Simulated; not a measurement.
# C2H2Ti, r2SCAN: a self-consistent calculation at fixed positions

Program: an electronic-structure code (development build), plane waves with its own PAW datasets. The cell is a stack of two films. It was generated, and needn't be a real material.

## Input

Lengths are in Å, energies in eV and positions fractional. Keys for the starting density, mixing and convergence are left out.

```yaml
crystal:
  lattice:
    - [2.96356, 0.063823, -0.019178]
    - [0.704076, -2.781924, 0.015572]
    - [-0.032399, -0.037224, 5.048032]
  atoms:
    - { symbol: C, position: [0.414386, 0.469982, 0.106857] }
    - { symbol: H, position: [0.394109, 0.95437, 0.309609] }
    - { symbol: H, position: [0.900857, 0.451624, 0.311525] }
    - { symbol: Ti, position: [0.343771, 0.79069, 0.595359] }
    - { symbol: C, position: [0.009879, 0.467968, 0.837985] }
kpoints:
  mp_grid: { grid: [6, 6, 4], shift: [0.0, 0.0, 0.5] }
magnetization:
  spin_polarized: true
scf:
  occupations: { method: fermi_dirac }
hamiltonian:
  pseudopotentials: { kind: paw }
  xc: r2scan
basis:
  ecutwfc: 500
```

## Result

- Free energy: -3032.2538 eV per cell, -606.4508 eV per atom (its zero depends on the PAW datasets)
- Energy extrapolated to zero smearing: -3032.2274 eV per cell
- Valence electrons: 22
- k-points at the start of the run: 72
- Spin: collinear, with every site's spin moment under 0.01 μB

Electrons near each atom are the smooth valence density's integral over a sphere (radii in Å: C 1.06, H 0.66, Ti 1.40). The spheres may overlap, only waves up to 11 Å⁻¹ are summed, and the values aren't ionic charges.

| Atom | Electrons |
|---|---|
| C 1 | 3.29 |
| H 2 | 0.71 |
| H 3 | 0.56 |
| Ti 4 | 11.40 |
| C 5 | 3.67 |

Long-wave Fourier components of the smooth valence density, as its integral over the cell times exp(-iG·r), in electrons:

| h k l | d, Å | Re | Im |
|---|---|---|---|
| 0 0 1 | 5.047 | -4.41 | 4.74 |
| 1 0 0 | 2.888 | -3.44 | -7.13 |
| 0 1 0 | 2.796 | -2.31 | 5.89 |
| 1 0 -1 | 2.524 | 0.17 | 2.99 |
| 0 0 2 | 2.524 | 0.84 | -5.09 |
| 1 0 1 | 2.490 | 5.10 | 4.21 |
| 0 1 1 | 2.461 | -6.64 | -5.03 |
| 0 1 -1 | 2.431 | -0.09 | -5.57 |
| 1 1 0 | 2.281 | 2.68 | -4.23 |
| 1 1 -1 | 2.079 | -4.47 | 3.27 |
| 1 1 1 | 2.078 | -0.38 | 4.71 |
| 1 0 -2 | 1.916 | 2.31 | -5.33 |
| 0 1 2 | 1.887 | 4.72 | 0.63 |
| 1 0 2 | 1.886 | -5.37 | 2.50 |

This state isn't known to be the ground state.
